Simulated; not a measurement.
# Ge6N8, PBE: a self-consistent calculation at fixed positions

Program: an electronic-structure code (development build), plane waves with its own PAW datasets. The cell is a slab in vacuum. It was generated, and needn't be a real material.

## Input

Lengths are in Å, energies in eV and positions fractional. Keys for the starting density, mixing and convergence are left out.

```yaml
crystal:
  lattice:
    - [13.319454, 0.0, 0.0]
    - [-1.441516, -5.748665, 0.0]
    - [0.0, 0.0, 13.188233]
  atoms:
    - { symbol: Ge, position: [0.582451, 0.291096, 0.017717] }
    - { symbol: Ge, position: [0.578349, 0.784548, 0.015879] }
    - { symbol: Ge, position: [0.07975, 0.286442, 0.017739] }
    - { symbol: Ge, position: [0.39403, 0.93555, 0.09622] }
    - { symbol: Ge, position: [0.818326, 0.160339, 0.074042] }
    - { symbol: Ge, position: [0.978013, 0.737606, 0.115847] }
    - { symbol: "N", position: [0.059671, 0.043568, 0.130904] }
    - { symbol: "N", position: [0.732063, 0.3857, 0.056067] }
    - { symbol: "N", position: [0.55284, 0.017131, 0.121803] }
    - { symbol: "N", position: [0.561517, 0.524078, 0.12256] }
    - { symbol: "N", position: [0.06176, 0.512196, 0.130568] }
    - { symbol: "N", position: [0.735767, 0.844487, 0.054867] }
    - { symbol: "N", position: [0.23288, 0.353123, 0.061767] }
    - { symbol: "N", position: [0.243305, 0.864872, 0.063886] }
kpoints:
  mp_grid: { grid: [2, 3, 1], shift: [0.0, 0.0, 0.0] }
magnetization:
  spin_polarized: false
scf:
  occupations: { method: fermi_dirac }
  lower_state_search: "off"
hamiltonian:
  pseudopotentials: { kind: paw }
  xc: pbe
basis:
  ecutwfc: 420
```

## Result

- Free energy: -28814.9466 eV per cell, -2058.2105 eV per atom (its zero depends on the PAW datasets)
- Energy extrapolated to zero smearing: -28814.6919 eV per cell
- Valence electrons: 124
- k-points at the start of the run: 4
- Spin: not polarised

Electrons near each atom are the smooth valence density's integral over a sphere (radii in Å: Ge 1.40, N 1.02). The spheres may overlap, only waves up to 11 Å⁻¹ are summed, and the values aren't ionic charges.

| Atom | Electrons |
|---|---|
| Ge 1 | 13.07 |
| Ge 2 | 12.97 |
| Ge 3 | 12.91 |
| Ge 4 | 12.67 |
| Ge 5 | 12.90 |
| Ge 6 | 13.00 |
| N 7 | 4.54 |
| N 8 | 4.51 |
| N 9 | 4.60 |
| N 10 | 4.45 |
| N 11 | 4.49 |
| N 12 | 4.49 |
| N 13 | 4.21 |
| N 14 | 4.26 |

Long-wave Fourier components of the smooth valence density, as its integral over the cell times exp(-iG·r), in electrons:

| h k l | d, Å | Re | Im |
|---|---|---|---|
| 0 0 1 | 13.188 | 106 | -48.6 |
| 1 0 0 | 12.919 | -3.78 | 12.2 |
| 1 0 1 | 9.229 | -4.06 | 7.60 |
| 1 0 -1 | 9.229 | -7.90 | 16.3 |
| 0 0 2 | 6.594 | 63.5 | -73.4 |
| 2 0 0 | 6.460 | 22.1 | -22.8 |
| 1 0 2 | 5.873 | -6.59 | 6.14 |
| 1 0 -2 | 5.873 | -14.6 | 16.0 |
| 1 -1 0 | 5.803 | -13.0 | 6.67 |
| 2 0 1 | 5.801 | 15.8 | -33.0 |
| 2 0 -1 | 5.801 | 16.5 | -10.8 |
| 0 1 0 | 5.749 | 12.7 | -5.28 |
| 1 -1 1 | 5.311 | -14.1 | 16.9 |
| 1 -1 -1 | 5.311 | -6.63 | 0.55 |

This state isn't known to be the ground state.
